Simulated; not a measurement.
# Br6TeCs2, r2SCAN: a self-consistent calculation at fixed positions

Program: an electronic-structure code (development build), plane waves with its own PAW datasets. The cell is a known structure type with other elements put in, at an estimated volume, with no exact symmetry. It was generated, and needn't be a real material.

## Input

Lengths are in Å, energies in eV and positions fractional. Keys for the starting density, mixing and convergence are left out.

```yaml
crystal:
  lattice:
    - [0.14018495, 5.43057692, 5.32852944]
    - [5.4790609, 0.10428489, 5.3644295]
    - [5.54448521, 5.5319013, 0.03886057]
  atoms:
    - { symbol: Br, position: [0.762872, 0.263925, 0.206819] }
    - { symbol: Br, position: [0.226543, 0.77924, 0.221327] }
    - { symbol: Br, position: [0.27577, 0.720927, 0.772591] }
    - { symbol: Br, position: [0.756071, 0.238997, 0.754197] }
    - { symbol: Br, position: [0.234821, 0.224566, 0.763947] }
    - { symbol: Br, position: [0.755387, 0.760191, 0.242591] }
    - { symbol: Te, position: [0.033146, 0.009957, 0.972579] }
    - { symbol: Cs, position: [0.232987, 0.275503, 0.243478] }
    - { symbol: Cs, position: [0.746463, 0.738851, 0.762708] }
kpoints:
  mp_grid: { grid: [3, 3, 3], shift: [0.0, 0.5, 0.0] }
magnetization:
  spin_polarized: false
scf:
  occupations: { method: fermi_dirac }
  lower_state_search: "off"
hamiltonian:
  pseudopotentials: { kind: paw }
  xc: r2scan
basis:
  ecutwfc: 500
```

## Result

- Free energy: -35132.9258 eV per cell, -3903.6584 eV per atom (its zero depends on the PAW datasets)
- Energy extrapolated to zero smearing: -35132.9258 eV per cell
- Valence electrons: 76
- k-points at the start of the run: 14
- Spin: not polarised

Electrons near each atom are the smooth valence density's integral over a sphere (radii in Å: Br 1.40, Te 1.40, Cs 1.40). The spheres may overlap, only waves up to 11 Å⁻¹ are summed, and the values aren't ionic charges.

| Atom | Electrons |
|---|---|
| Br 1 | 6.11 |
| Br 2 | 6.22 |
| Br 3 | 6.11 |
| Br 4 | 6.12 |
| Br 5 | 6.36 |
| Br 6 | 6.11 |
| Te 7 | 14.25 |
| Cs 8 | 6.68 |
| Cs 9 | 6.68 |

Long-wave Fourier components of the smooth valence density, as the integral over the cell of the density times exp(-iG·r), in electrons:

| h k l | d, Å | Re | Im |
|---|---|---|---|
| 1 1 1 | 6.341 | 17.1 | -0.85 |
| 0 0 1 | 6.280 | 18.6 | 2.39 |
| 0 1 0 | 6.183 | 13.2 | -0.73 |
| 1 0 0 | 6.128 | 15.1 | -2.25 |
| 0 1 1 | 5.438 | 11.5 | 1.51 |
| 1 0 1 | 5.426 | 11.5 | -2.89 |
| 1 1 0 | 5.327 | 11.2 | -5.33 |
| 1 1 2 | 3.916 | 12.3 | -0.74 |
| 1 2 1 | 3.832 | 11.5 | -3.17 |
| 2 1 1 | 3.801 | 11.1 | -5.51 |
| 0 1 -1 | 3.801 | 11.0 | -2.38 |
| 1 0 -1 | 3.779 | 11.0 | -2.45 |
| 1 -1 0 | 3.771 | 11.5 | -0.31 |
| 1 2 2 | 3.320 | 9.59 | 0.21 |

This state isn't known to be the ground state.
